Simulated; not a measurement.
# Yb2Te2, PBE: a self-consistent calculation at fixed positions

Program: an electronic-structure code (development build), plane waves with its own PAW datasets. The cell matches entry 1527816 of the Crystallography Open Database, at 0.960 times its volume per atom.

## Input

Lengths are in Å, energies in eV and positions fractional. Keys for the starting density, mixing and convergence are left out.

```yaml
crystal:
  lattice:
    - [0.0, 3.14238601, 3.14238601]
    - [6.28477202, 0.0, 6.28477202]
    - [3.14238601, 3.14238601, 0.0]
  atoms:
    - { symbol: Yb, position: [0.0, 0.0, 0.0] }
    - { symbol: Yb, position: [0.0, 0.5, 0.0] }
    - { symbol: Te, position: [0.5, 0.25, 0.5] }
    - { symbol: Te, position: [0.5, 0.75, 0.5] }
kpoints:
  mp_grid: { grid: [5, 3, 5], shift: [0.0, 0.5, 0.0] }
magnetization:
  spin_polarized: true
scf:
  occupations: { method: fermi_dirac }
hamiltonian:
  pseudopotentials: { kind: paw }
  xc: pbe
basis:
  ecutwfc: 420
```

## Result

- Free energy: -41556.1167 eV per cell, -10389.0292 eV per atom (its zero depends on the PAW datasets)
- Energy extrapolated to zero smearing: -41556.0593 eV per cell
- Valence electrons: 80
- k-points at the start of the run: 24
- Spin: collinear, with every site's spin moment under 0.01 μB

Electrons near each atom are the smooth valence density's integral over a sphere (radii in Å: Yb 1.40, Te 1.40). The spheres may overlap, only waves up to 11 Å⁻¹ are summed, and the values aren't ionic charges.

| Atom | Electrons |
|---|---|
| Yb 1 | 22.02 |
| Yb 2 | 22.02 |
| Te 3 | 14.27 |
| Te 4 | 14.27 |

Long-wave Fourier components of the smooth valence density, as its integral over the cell times exp(-iG·r), in electrons:

| h k l | d, Å | Re | Im |
|---|---|---|---|
| 0 0 1 | 3.628 | 14.4 | 0.00 |
| 0 2 0 | 3.628 | 14.4 | 0.00 |
| 1 0 0 | 3.628 | 14.4 | 0.00 |
| 1 2 1 | 3.628 | 14.4 | 0.00 |
| 0 2 1 | 3.142 | 53.4 | 0.00 |
| 1 0 1 | 3.142 | 53.4 | 0.00 |
| 1 2 0 | 3.142 | 53.4 | 0.00 |
| 0 2 -1 | 2.222 | 40.2 | 0.00 |
| 1 0 -1 | 2.222 | 40.2 | 0.00 |
| 1 2 2 | 2.222 | 40.2 | 0.00 |
| 1 4 1 | 2.222 | 40.2 | 0.00 |
| 1 -2 0 | 2.222 | 40.2 | 0.00 |
| 2 2 1 | 2.222 | 40.2 | 0.00 |
| 0 2 2 | 1.895 | 11.6 | 0.00 |

This state isn't known to be the ground state.
